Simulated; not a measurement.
# Au2Cs2Cl5, r2SCAN: a self-consistent calculation at fixed positions

Program: an electronic-structure code (development build), plane waves with its own PAW datasets. The cell is a crystal's, with a point defect. It was generated, and needn't be a real material.

## Input

Lengths are in Å, energies in eV and positions fractional. Keys for the starting density, mixing and convergence are left out.

```yaml
crystal:
  lattice:
    - [0.011286, 6.91327, -0.010257]
    - [6.964784, 0.011286, 0.024312]
    - [3.470355, 3.469737, -4.999715]
  atoms:
    - { symbol: Au, position: [0.50274, 0.510154, 0.983625] }
    - { symbol: Au, position: [0.00231, 0.999577, 0.980891] }
    - { symbol: Cs, position: [0.757102, 0.247904, 0.502857] }
    - { symbol: Cs, position: [0.264363, 0.749106, 0.493628] }
    - { symbol: Cl, position: [0.2407, 0.7673, 0.990192] }
    - { symbol: Cl, position: [0.765544, 0.745047, 0.009158] }
    - { symbol: Cl, position: [0.761351, 0.24823, 0.995917] }
    - { symbol: Cl, position: [0.741915, 0.729897, 0.553443] }
    - { symbol: Cl, position: [0.286594, 0.291777, 0.434288] }
kpoints:
  mp_grid: { grid: [3, 3, 4], shift: [0.5, 0.0, 0.5] }
magnetization:
  spin_polarized: false
scf:
  occupations: { method: fermi_dirac }
  lower_state_search: "off"
hamiltonian:
  pseudopotentials: { kind: paw }
  xc: r2scan
basis:
  ecutwfc: 500
```

## Result

- Free energy: -43125.7960 eV per cell, -4791.7551 eV per atom (its zero depends on the PAW datasets)
- Energy extrapolated to zero smearing: -43125.7477 eV per cell
- Valence electrons: 91
- k-points at the start of the run: 18
- Spin: not polarised

Electrons near each atom are the smooth valence density's integral over a sphere (radii in Å: Au 1.40, Cs 1.40, Cl 1.28). The spheres may overlap, only waves up to 11 Å⁻¹ are summed, and the values aren't ionic charges.

| Atom | Electrons |
|---|---|
| Au 1 | 18.14 |
| Au 2 | 17.98 |
| Cs 3 | 6.70 |
| Cs 4 | 6.70 |
| Cl 5 | 6.35 |
| Cl 6 | 6.38 |
| Cl 7 | 6.30 |
| Cl 8 | 6.43 |
| Cl 9 | 6.36 |

Long-wave Fourier components of the smooth valence density, as its integral over the cell times exp(-iG·r), in electrons:

| h k l | d, Å | Re | Im |
|---|---|---|---|
| 0 1 0 | 5.737 | -1.64 | 7.10 |
| 0 1 1 | 5.699 | -1.22 | 7.30 |
| 1 0 1 | 5.697 | -0.92 | 6.32 |
| 1 0 0 | 5.681 | -0.57 | 6.07 |
| 0 0 1 | 5.007 | 25.8 | 3.13 |
| 1 1 1 | 4.915 | 36.0 | 1.85 |
| 1 -1 0 | 4.899 | 25.2 | -0.05 |
| 1 -1 1 | 3.514 | 22.0 | 1.16 |
| 1 1 0 | 3.512 | 30.4 | -0.59 |
| 1 1 2 | 3.502 | 30.1 | 6.01 |
| 1 -1 -1 | 3.489 | 21.6 | -3.02 |
| 0 2 1 | 3.482 | 29.6 | 1.20 |
| 2 0 1 | 3.457 | 29.5 | 0.82 |
| 0 1 -1 | 3.018 | 3.91 | 3.59 |

This state isn't known to be the ground state.
